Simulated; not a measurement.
# CuO2Ag2, PBEsol with spin-orbit coupling: a self-consistent calculation at fixed positions

Program: an electronic-structure code (development build), plane waves with its own PAW datasets. The cell is a known structure type with other elements put in, at an estimated volume. It was generated, and needn't be a real material.

## Input

Lengths are in Å, energies in eV and positions fractional. Keys for the starting density, mixing and convergence are left out.

```yaml
crystal:
  lattice:
    - [0.0, 2.991429, 0.0]
    - [4.530086, 0.0, 0.0]
    - [2.265043, 1.495715, -4.921522]
  atoms:
    - { symbol: Cu, position: [0.0, 0.0, 0.0], spin: 1, spin_axis: [0.403, 0.26612, -0.87565] }
    - { symbol: O, position: [0.3627, 0.8627, 0.2746] }
    - { symbol: O, position: [0.6373, 0.1373, 0.7254] }
    - { symbol: Ag, position: [0.35758, 0.35758, 0.28484] }
    - { symbol: Ag, position: [0.64242, 0.64242, 0.71516] }
kpoints:
  mp_grid: { grid: [6, 5, 4], shift: [0.5, 0.0, 0.0] }
magnetization:
  noncollinear: true
  spin_orbit: true
scf:
  occupations: { method: methfessel_paxton, width: 0.131 }
hamiltonian:
  pseudopotentials: { kind: paw_fr }
  xc: pbesol
basis:
  ecutwfc: 420
```

## Result

- Free energy: -22755.7612 eV per cell, -4551.1522 eV per atom (its zero depends on the PAW datasets)
- Energy extrapolated to zero smearing: -22755.7607 eV per cell
- Valence electrons: 69
- k-points at the start of the run: 60
- Spin: spinor wavefunctions
- Total spin moment of the cell: about (0.2, 0.2, -0.5) μB

Electrons near each atom are the smooth valence density's integral over a sphere (radii in Å: Cu 1.40, O 0.95, Ag 1.40). The spheres may overlap, only waves up to 11 Å⁻¹ are summed, and the values aren't ionic charges. The spin moments are the program's own, under a smooth weight round each atom that overlaps its neighbours', so an atom can show some of a neighbour's spin and they needn't add up to the total.

| Atom | Electrons | Spin moment (x, y, z), μB |
|---|---|---|
| Cu 1 | 18.81 | 0.13, 0.08, -0.28 |
| O 2 | 5.53 | 0.06, 0.04, -0.14 |
| O 3 | 5.53 | 0.06, 0.04, -0.14 |
| Ag 4 | 17.94 | 0.01, 0.00, -0.01 |
| Ag 5 | 17.94 | 0.01, 0.00, -0.01 |

Long-wave Fourier components of the smooth valence density, as its integral over the cell times exp(-iG·r), in electrons:

| h k l | d, Å | Re | Im |
|---|---|---|---|
| 0 0 1 | 4.921 | 8.30 | 0.00 |
| 0 1 0 | 4.115 | 3.98 | 0.00 |
| 0 1 1 | 4.115 | 3.98 | 0.00 |
| 1 0 1 | 2.862 | -6.61 | 0.00 |
| 1 0 0 | 2.862 | -6.61 | 0.00 |
| 0 1 2 | 2.657 | 27.3 | 0.00 |
| 0 1 -1 | 2.657 | 27.3 | 0.00 |
| 1 1 1 | 2.496 | 27.2 | 0.00 |
| 1 -1 0 | 2.496 | 27.2 | 0.00 |
| 0 0 2 | 2.461 | -13.4 | 0.00 |
| 0 2 1 | 2.265 | 39.0 | 0.00 |
| 1 1 2 | 2.226 | 9.19 | 0.00 |
| 1 -1 1 | 2.226 | 9.19 | 0.00 |
| 1 1 0 | 2.226 | 9.19 | 0.00 |

This state isn't known to be the ground state.
